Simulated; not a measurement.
# Fe2Se8Mo6, PBE: a self-consistent calculation at fixed positions

Program: an electronic-structure code (development build), plane waves with its own PAW datasets. The cell is a known structure type with other elements put in, then strained and with its atoms displaced. It was generated, and needn't be a real material.

## Input

Lengths are in Å, energies in eV and positions fractional. Keys for the starting density, mixing and convergence are left out.

```yaml
crystal:
  lattice:
    - [6.92734, 0.041732, 0.017384]
    - [-0.118408, 6.356575, 0.192665]
    - [-0.87309, -0.493264, 6.43615]
  atoms:
    - { symbol: Fe, position: [0.088658, 0.003637, 0.842673] }
    - { symbol: Fe, position: [0.907001, 0.002119, 0.152303] }
    - { symbol: Se, position: [0.123816, 0.731711, 0.343315] }
    - { symbol: Se, position: [0.883489, 0.283312, 0.626228] }
    - { symbol: Se, position: [0.216483, 0.191108, 0.185155] }
    - { symbol: Se, position: [0.792312, 0.80736, 0.830205] }
    - { symbol: Se, position: [0.389326, 0.141846, 0.708332] }
    - { symbol: Se, position: [0.598382, 0.851639, 0.267905] }
    - { symbol: Se, position: [0.730795, 0.365439, 0.155223] }
    - { symbol: Se, position: [0.285205, 0.620142, 0.855414] }
    - { symbol: Mo, position: [0.251669, 0.416892, 0.519903] }
    - { symbol: Mo, position: [0.759665, 0.612138, 0.469145] }
    - { symbol: Mo, position: [0.404974, 0.551824, 0.212636] }
    - { symbol: Mo, position: [0.613423, 0.458526, 0.78586] }
    - { symbol: Mo, position: [0.542494, 0.215971, 0.398084] }
    - { symbol: Mo, position: [0.469114, 0.757017, 0.581615] }
kpoints:
  mp_grid: { grid: [3, 3, 3], shift: [0.5, 0.5, 0.0] }
magnetization:
  spin_polarized: false
scf:
  occupations: { method: fermi_dirac }
  lower_state_search: "off"
hamiltonian:
  pseudopotentials: { kind: paw }
  xc: pbe
basis:
  ecutwfc: 420
```

## Result

- Free energy: -82450.0209 eV per cell, -5153.1263 eV per atom (its zero depends on the PAW datasets)
- Energy extrapolated to zero smearing: -82449.7459 eV per cell
- Valence electrons: 244
- k-points at the start of the run: 14
- Spin: not polarised

Electrons near each atom are the smooth valence density's integral over a sphere (radii in Å: Fe 1.40, Se 1.40, Mo 1.40). The spheres may overlap, only waves up to 11 Å⁻¹ are summed, and the values aren't ionic charges.

| Atom | Electrons |
|---|---|
| Fe 1 | 15.54 |
| Fe 2 | 15.64 |
| Se 3 | 15.29 |
| Se 4 | 15.27 |
| Se 5 | 15.33 |
| Se 6 | 15.34 |
| Se 7 | 15.55 |
| Se 8 | 15.83 |
| Se 9 | 15.43 |
| Se 10 | 15.43 |
| Mo 11 | 13.25 |
| Mo 12 | 13.27 |
| Mo 13 | 13.29 |
| Mo 14 | 13.09 |
| Mo 15 | 13.16 |
| Mo 16 | 13.31 |

Long-wave Fourier components of the smooth valence density, as its integral over the cell times exp(-iG·r), in electrons:

| h k l | d, Å | Re | Im |
|---|---|---|---|
| 1 0 0 | 6.866 | -17.9 | 0.98 |
| 0 0 1 | 6.450 | -15.9 | -5.16 |
| 0 1 0 | 6.354 | -7.15 | 1.99 |
| 1 0 -1 | 5.047 | 13.2 | -0.65 |
| 1 -1 0 | 4.707 | 29.8 | 2.15 |
| 0 1 -1 | 4.633 | 19.0 | 3.71 |
| 1 1 0 | 4.621 | 21.7 | -2.38 |
| 0 1 1 | 4.427 | 18.4 | 0.09 |
| 1 0 1 | 4.418 | 22.9 | 2.48 |
| 1 1 -1 | 3.995 | 12.9 | 2.97 |
| 1 -1 -1 | 3.910 | 16.4 | -3.27 |
| 1 -1 1 | 3.702 | 31.7 | 4.63 |
| 1 1 1 | 3.556 | 34.4 | 1.01 |
| 2 0 0 | 3.433 | -22.5 | 3.66 |

This state isn't known to be the ground state.
